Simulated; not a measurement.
# Si2Ag2Sr, a composed functional with spin-orbit coupling: a self-consistent calculation at fixed positions

Program: an electronic-structure code (development build), plane waves with its own PAW datasets. The cell is strained, with displaced atoms. It was generated, and needn't be a real material.

## Input

Lengths are in Å, energies in eV and positions fractional. Keys for the starting density, mixing and convergence are left out.

```yaml
crystal:
  lattice:
    - [0.097683, 4.233699, -0.04872]
    - [4.333248, 0.097683, 0.006422]
    - [2.207783, 2.223977, -5.128007]
  atoms:
    - { symbol: Si, position: [0.389222, 0.386121, 0.226432] }
    - { symbol: Si, position: [0.618609, 0.616221, 0.776105] }
    - { symbol: Ag, position: [0.74717, 0.247114, 0.494977] }
    - { symbol: Ag, position: [0.251762, 0.754215, 0.501093] }
    - { symbol: Sr, position: [0.996075, 0.994529, 0.002125] }
kpoints:
  mp_grid: { grid: [3, 3, 2], shift: [0, 0, 0] }
magnetization:
  noncollinear: true
  spin_orbit: true
scf:
  occupations: { method: fermi_dirac }
hamiltonian:
  pseudopotentials: { kind: paw_fr }
  xc: { exchange: pbe, correlation: pbe, exx: { coeff: 0.185 } }
basis:
  ecutwfc: 420
```

## Result

The hybrid ran on the mesh above. Its free energy and density were then corrected to a 5×5×4 mesh, by adding the change that a PBE run showed between the two meshes.

- Free energy: -20003.9743 eV per cell, -4000.7949 eV per atom (its zero depends on the PAW datasets)
- Valence electrons: 56
- k-points at the start of the run: 10
- Spin: spinor wavefunctions, with every site's spin moment under 0.01 μB

Electrons near each atom are the smooth valence density's integral over a sphere (radii in Å: Si 1.40, Ag 1.40, Sr 1.40). The spheres may overlap, only waves up to 11 Å⁻¹ are summed, and the values aren't ionic charges.

| Atom | Electrons |
|---|---|
| Si 1 | 3.54 |
| Si 2 | 3.52 |
| Ag 3 | 18.32 |
| Ag 4 | 18.32 |
| Sr 5 | 8.12 |

Long-wave Fourier components of the smooth valence density, as its integral over the cell times exp(-iG·r), in electrons:

| h k l | d, Å | Re | Im |
|---|---|---|---|
| 0 0 1 | 5.106 | -24.4 | -0.51 |
| 0 1 0 | 3.992 | 3.84 | 0.23 |
| 0 1 1 | 3.981 | 1.85 | 0.17 |
| 1 0 1 | 3.940 | 4.10 | 0.19 |
| 1 0 0 | 3.876 | 2.74 | 0.22 |
| 1 1 1 | 3.097 | -18.7 | -0.18 |
| 1 -1 0 | 2.959 | -18.4 | -0.27 |
| 1 0 2 | 2.682 | 3.45 | -0.07 |
| 0 1 -1 | 2.681 | 4.64 | 0.18 |
| 0 1 2 | 2.671 | 6.04 | 0.04 |
| 1 1 2 | 2.665 | 27.1 | 0.66 |
| 1 1 0 | 2.631 | 26.7 | 0.20 |
| 1 0 -1 | 2.623 | 4.39 | 0.13 |
| 1 -1 1 | 2.581 | 26.2 | 0.35 |

This state isn't known to be the ground state.
